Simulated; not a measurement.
# ReK2Br6, PBE +U: a self-consistent calculation at fixed positions

Program: an electronic-structure code (development build), plane waves with its own PAW datasets. The cell is a known structure type with other elements put in, at an estimated volume. It was generated, and needn't be a real material.

## Input

Lengths are in Å, energies in eV and positions fractional. Keys for the starting density, mixing and convergence are left out.

```yaml
crystal:
  lattice:
    - [0.0, 5.26148042, 5.26148042]
    - [5.26148042, 0.0, 5.26148042]
    - [5.26148042, 5.26148042, 0.0]
  atoms:
    - { symbol: Re, position: [0.0, 0.0, 0.0], spin: 3.0 }
    - { symbol: K, position: [0.25, 0.25, 0.25] }
    - { symbol: K, position: [0.75, 0.75, 0.75] }
    - { symbol: Br, position: [0.761192608, 0.238807392, 0.238807392] }
    - { symbol: Br, position: [0.238807392, 0.761192608, 0.761192608] }
    - { symbol: Br, position: [0.238807392, 0.761192608, 0.238807392] }
    - { symbol: Br, position: [0.761192608, 0.238807392, 0.761192608] }
    - { symbol: Br, position: [0.238807392, 0.238807392, 0.761192608] }
    - { symbol: Br, position: [0.761192608, 0.761192608, 0.238807392] }
kpoints:
  mp_grid: { grid: [3, 3, 3], shift: [0.0, 0.0, 0.0] }
magnetization:
  spin_polarized: true
scf:
  occupations: { method: gaussian, width: 0.036 }
hamiltonian:
  pseudopotentials: { kind: paw }
  xc: pbe
  hubbard:
    projectors: all-electron-ortho-atomic
    sites: [{ species: Re, l: d, u_eff: 3.45 }]
basis:
  ecutwfc: 420
```

## Result

- Free energy: -30648.9926 eV per cell, -3405.4436 eV per atom (its zero depends on the PAW datasets)
- Energy extrapolated to zero smearing: -30648.9926 eV per cell
- Valence electrons: 75
- k-points at the start of the run: 4
- Spin: collinear
- Total spin moment of the cell: about 3.0 μB

Electrons near each atom are the smooth valence density's integral over a sphere (radii in Å: Re 1.40, K 1.40, Br 1.40). The spheres may overlap, only waves up to 11 Å⁻¹ are summed, and the values aren't ionic charges. The spin moments are the program's own, from other spheres that don't overlap.

| Atom | Electrons | Spin moment, μB |
|---|---|---|
| Re 1 | 13.43 | 2.08 |
| K 2 | 7.78 | 0.01 |
| K 3 | 7.78 | 0.01 |
| Br 4 | 6.13 | 0.02 |
| Br 5 | 6.13 | 0.02 |
| Br 6 | 6.13 | 0.02 |
| Br 7 | 6.13 | 0.02 |
| Br 8 | 6.13 | 0.02 |
| Br 9 | 6.13 | 0.02 |

Eigenvalues of the Hubbard occupation matrices (spin up; spin down):

- Re 1 5d: 0.53 0.53 0.99 0.99 0.99; 0.17 0.17 0.17 0.42 0.42

Long-wave Fourier components of the smooth valence density, as its integral over the cell times exp(-iG·r), in electrons:

| h k l | d, Å | Re | Im |
|---|---|---|---|
| 0 0 1 | 6.075 | 15.0 | 0.00 |
| 0 1 0 | 6.075 | 15.0 | 0.00 |
| 1 0 0 | 6.075 | 15.0 | 0.00 |
| 1 1 1 | 6.075 | 15.0 | 0.00 |
| 0 1 1 | 5.261 | 8.44 | 0.00 |
| 1 0 1 | 5.261 | 8.44 | 0.00 |
| 1 1 0 | 5.261 | 8.44 | 0.00 |
| 0 1 -1 | 3.720 | 13.7 | 0.00 |
| 1 0 -1 | 3.720 | 13.7 | 0.00 |
| 1 1 2 | 3.720 | 13.7 | 0.00 |
| 1 -1 0 | 3.720 | 13.7 | 0.00 |
| 1 2 1 | 3.720 | 13.7 | 0.00 |
| 2 1 1 | 3.720 | 13.7 | 0.00 |
| 1 1 -1 | 3.173 | 8.12 | 0.00 |

This state isn't known to be the ground state.
